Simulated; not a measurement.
# Ta2O6Li2, PBEsol: a self-consistent calculation at fixed positions

Program: an electronic-structure code (development build), plane waves with its own PAW datasets. The cell matches entry 2311711 of the Crystallography Open Database, at 0.983 times its volume per atom.

## Input

Lengths are in Å, energies in eV and positions fractional. Keys for the starting density, mixing and convergence are left out.

```yaml
crystal:
  lattice:
    - [2.55921399, 1.47756329, 4.56263908]
    - [-2.55921399, 1.47756329, 4.56263908]
    - [0.0, -2.95512658, 4.56263908]
  atoms:
    - { symbol: Ta, position: [0.0013, 0.0013, 0.0013] }
    - { symbol: Ta, position: [0.5013, 0.5013, 0.5013] }
    - { symbol: O, position: [0.1203, 0.3642, 0.7258] }
    - { symbol: O, position: [0.7258, 0.1203, 0.3642] }
    - { symbol: O, position: [0.3642, 0.7258, 0.1203] }
    - { symbol: O, position: [0.2258, 0.8642, 0.6203] }
    - { symbol: O, position: [0.8642, 0.6203, 0.2258] }
    - { symbol: O, position: [0.6203, 0.2258, 0.8642] }
    - { symbol: Li, position: [0.282, 0.282, 0.282] }
    - { symbol: Li, position: [0.782, 0.782, 0.782] }
kpoints:
  mp_grid: { grid: [4, 4, 4], shift: [0.0, 0.0, 0.0] }
magnetization:
  spin_polarized: false
scf:
  occupations: { method: fermi_dirac }
  lower_state_search: "off"
hamiltonian:
  pseudopotentials: { kind: paw }
  xc: pbesol
basis:
  ecutwfc: 420
```

## Result

- Free energy: -23396.3086 eV per cell, -2339.6309 eV per atom (its zero depends on the PAW datasets)
- Energy extrapolated to zero smearing: -23396.3086 eV per cell
- Valence electrons: 68
- k-points at the start of the run: 13
- Spin: not polarised

Electrons near each atom are the smooth valence density's integral over a sphere (radii in Å: Ta 1.40, O 0.95, Li 1.40). The spheres may overlap, only waves up to 11 Å⁻¹ are summed, and the values aren't ionic charges.

| Atom | Electrons |
|---|---|
| Ta 1 | 12.09 |
| Ta 2 | 12.09 |
| O 3 | 5.80 |
| O 4 | 5.80 |
| O 5 | 5.80 |
| O 6 | 5.80 |
| O 7 | 5.80 |
| O 8 | 5.80 |
| Li 9 | 3.31 |
| Li 10 | 3.31 |

Long-wave Fourier components of the smooth valence density, as its integral over the cell times exp(-iG·r), in electrons:

| h k l | d, Å | Re | Im |
|---|---|---|---|
| 0 1 1 | 3.720 | 16.1 | 3.26 |
| 1 0 1 | 3.720 | 16.1 | 3.26 |
| 1 1 0 | 3.720 | 16.1 | 3.26 |
| 1 2 1 | 2.709 | 9.95 | -3.26 |
| 1 1 2 | 2.709 | 9.95 | -3.26 |
| 2 1 1 | 2.709 | 9.95 | -3.26 |
| 0 1 -1 | 2.559 | 2.78 | 0.00 |
| 1 0 -1 | 2.559 | 2.78 | 0.00 |
| 1 -1 0 | 2.559 | 2.78 | 0.00 |
| 2 2 2 | 2.281 | -11.1 | -7.71 |
| 0 1 2 | 2.232 | 16.1 | 4.13 |
| 0 2 1 | 2.232 | -16.1 | -4.13 |
| 1 0 2 | 2.232 | -16.1 | -4.13 |
| 1 2 0 | 2.232 | 16.1 | 4.13 |

This state isn't known to be the ground state.
